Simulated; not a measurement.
# CdF3, revPBE: a self-consistent calculation at fixed positions

Program: an electronic-structure code (development build), plane waves with its own PAW datasets. The cell is a known structure type with other elements put in, at an estimated volume. It was generated, and needn't be a real material.

## Input

Lengths are in Å, energies in eV and positions fractional. Keys for the starting density, mixing and convergence are left out.

```yaml
crystal:
  lattice:
    - [3.417753, 1.973244, 1.389502]
    - [-3.417753, 1.973244, 1.389502]
    - [0.0, -3.946479, 1.389502]
  atoms:
    - { symbol: Cd, position: [0.0, 0.0, 0.0] }
    - { symbol: F, position: [0.5085, 0.0069, 0.5085] }
    - { symbol: F, position: [0.5085, 0.5085, 0.0069] }
    - { symbol: F, position: [0.0069, 0.5085, 0.5085] }
kpoints:
  mp_grid: { grid: [5, 5, 5], shift: [0.5, 0.5, 0.5] }
magnetization:
  spin_polarized: false
scf:
  occupations: { method: fermi_dirac }
  lower_state_search: "off"
hamiltonian:
  pseudopotentials: { kind: paw }
  xc: revpbe
basis:
  ecutwfc: 420
```

## Result

- Free energy: -10686.7460 eV per cell, -2671.6865 eV per atom (its zero depends on the PAW datasets)
- Energy extrapolated to zero smearing: -10686.6728 eV per cell
- Valence electrons: 41
- k-points at the start of the run: 19
- Spin: not polarised

Electrons near each atom are the smooth valence density's integral over a sphere (radii in Å: Cd 1.40, F 0.96). The spheres may overlap, only waves up to 11 Å⁻¹ are summed, and the values aren't ionic charges.

| Atom | Electrons |
|---|---|
| Cd 1 | 18.29 |
| F 2 | 6.54 |
| F 3 | 6.54 |
| F 4 | 6.54 |

Long-wave Fourier components of the smooth valence density, as its integral over the cell times exp(-iG·r), in electrons:

| h k l | d, Å | Re | Im |
|---|---|---|---|
| 0 1 -1 | 3.418 | 8.64 | 0.00 |
| 1 0 -1 | 3.418 | 8.64 | 0.00 |
| 1 -1 0 | 3.418 | 8.64 | 0.00 |
| 0 0 1 | 3.408 | 8.63 | 0.37 |
| 0 1 0 | 3.408 | 8.63 | 0.37 |
| 1 0 0 | 3.408 | 8.63 | 0.37 |
| 1 -1 1 | 2.413 | 25.6 | -0.71 |
| 1 -1 -1 | 2.413 | 25.6 | 0.71 |
| 1 1 -1 | 2.413 | 25.6 | -0.71 |
| 2 -1 -1 | 1.973 | 5.35 | 0.16 |
| 1 1 -2 | 1.973 | 5.35 | -0.16 |
| 1 -2 1 | 1.973 | 5.35 | -0.16 |
| 0 1 -2 | 1.971 | 5.35 | -0.09 |
| 1 0 -2 | 1.971 | 5.35 | -0.09 |

This state isn't known to be the ground state.
